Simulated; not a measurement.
# B3La3Pt6, a composed functional +U: a self-consistent calculation at fixed positions

Program: an electronic-structure code (development build), plane waves with its own PAW datasets. The cell matches entry 1511208 of the Crystallography Open Database, at 1.011 times its volume per atom.

## Input

Lengths are in Å, energies in eV and positions fractional. Keys for the starting density, mixing and convergence are left out.

```yaml
crystal:
  lattice:
    - [5.542522, 0.0, 0.0]
    - [-2.771261, 4.799969, 0.0]
    - [0.0, 0.0, 7.926864]
  atoms:
    - { symbol: B, position: [0.5, 0.0, 0.5] }
    - { symbol: B, position: [0.5, 0.5, 0.83333] }
    - { symbol: B, position: [0.0, 0.5, 0.16667] }
    - { symbol: La, position: [0.5, 0.0, 0.0] }
    - { symbol: La, position: [0.5, 0.5, 0.33333] }
    - { symbol: La, position: [0.0, 0.5, 0.66667] }
    - { symbol: Pt, position: [0.1516, 0.3032, 0.0] }
    - { symbol: Pt, position: [0.8484, 0.1516, 0.33333] }
    - { symbol: Pt, position: [0.6968, 0.8484, 0.66667] }
    - { symbol: Pt, position: [0.8484, 0.6968, 0.0] }
    - { symbol: Pt, position: [0.1516, 0.8484, 0.33333] }
    - { symbol: Pt, position: [0.3032, 0.1516, 0.66667] }
kpoints:
  mp_grid: { grid: [4, 4, 3], shift: [0.0, 0.0, 0.5] }
magnetization:
  spin_polarized: false
scf:
  occupations: { method: fermi_dirac }
  lower_state_search: "off"
hamiltonian:
  pseudopotentials: { kind: paw }
  xc: { exchange: { pbe: 0.79, b88: 0.21 }, correlation: lyp }
  hubbard:
    projectors: all-electron-ortho-atomic
    sites: [{ species: La, l: d, u_eff: 6.79 }]
basis:
  ecutwfc: 420
```

## Result

- Free energy: -94315.2879 eV per cell, -7859.6073 eV per atom (its zero depends on the PAW datasets)
- Energy extrapolated to zero smearing: -94315.2302 eV per cell
- Valence electrons: 150
- k-points at the start of the run: 8
- Spin: not polarised

Electrons near each atom are the smooth valence density's integral over a sphere (radii in Å: B 1.15, La 1.40, Pt 1.40). The spheres may overlap, only waves up to 11 Å⁻¹ are summed, and the values aren't ionic charges.

| Atom | Electrons |
|---|---|
| B 1 | 3.18 |
| B 2 | 3.18 |
| B 3 | 3.18 |
| La 4 | 8.18 |
| La 5 | 8.18 |
| La 6 | 8.18 |
| Pt 7 | 17.26 |
| Pt 8 | 17.26 |
| Pt 9 | 17.26 |
| Pt 10 | 17.26 |
| Pt 11 | 17.26 |
| Pt 12 | 17.26 |

Eigenvalues of the Hubbard occupation matrices (for one spin):

- La 4 5d: 0.11 0.15 0.15 0.18 0.20
- La 5 5d: 0.11 0.15 0.15 0.18 0.20
- La 6 5d: 0.11 0.15 0.15 0.18 0.20

Long-wave Fourier components of the smooth valence density, as its integral over the cell times exp(-iG·r), in electrons:

| h k l | d, Å | Re | Im |
|---|---|---|---|
| 1 0 0 | 4.800 | 15.1 | 0.00 |
| 1 -1 0 | 4.800 | 15.1 | 0.00 |
| 0 1 0 | 4.800 | 15.1 | 0.00 |
| 1 0 1 | 4.106 | 8.39 | -14.5 |
| 1 0 -1 | 4.106 | 8.39 | 14.5 |
| 1 -1 1 | 4.106 | 8.39 | 14.5 |
| 1 -1 -1 | 4.106 | 8.39 | -14.5 |
| 0 1 1 | 4.106 | -16.8 | 0.00 |
| 0 1 -1 | 4.106 | -16.8 | 0.00 |
| 0 1 2 | 3.056 | -9.00 | 0.00 |
| 0 1 -2 | 3.056 | -9.00 | 0.00 |
| 1 0 2 | 3.056 | 4.50 | 7.79 |
| 1 0 -2 | 3.056 | 4.50 | -7.79 |
| 1 -1 2 | 3.056 | 4.50 | -7.79 |

This state isn't known to be the ground state.
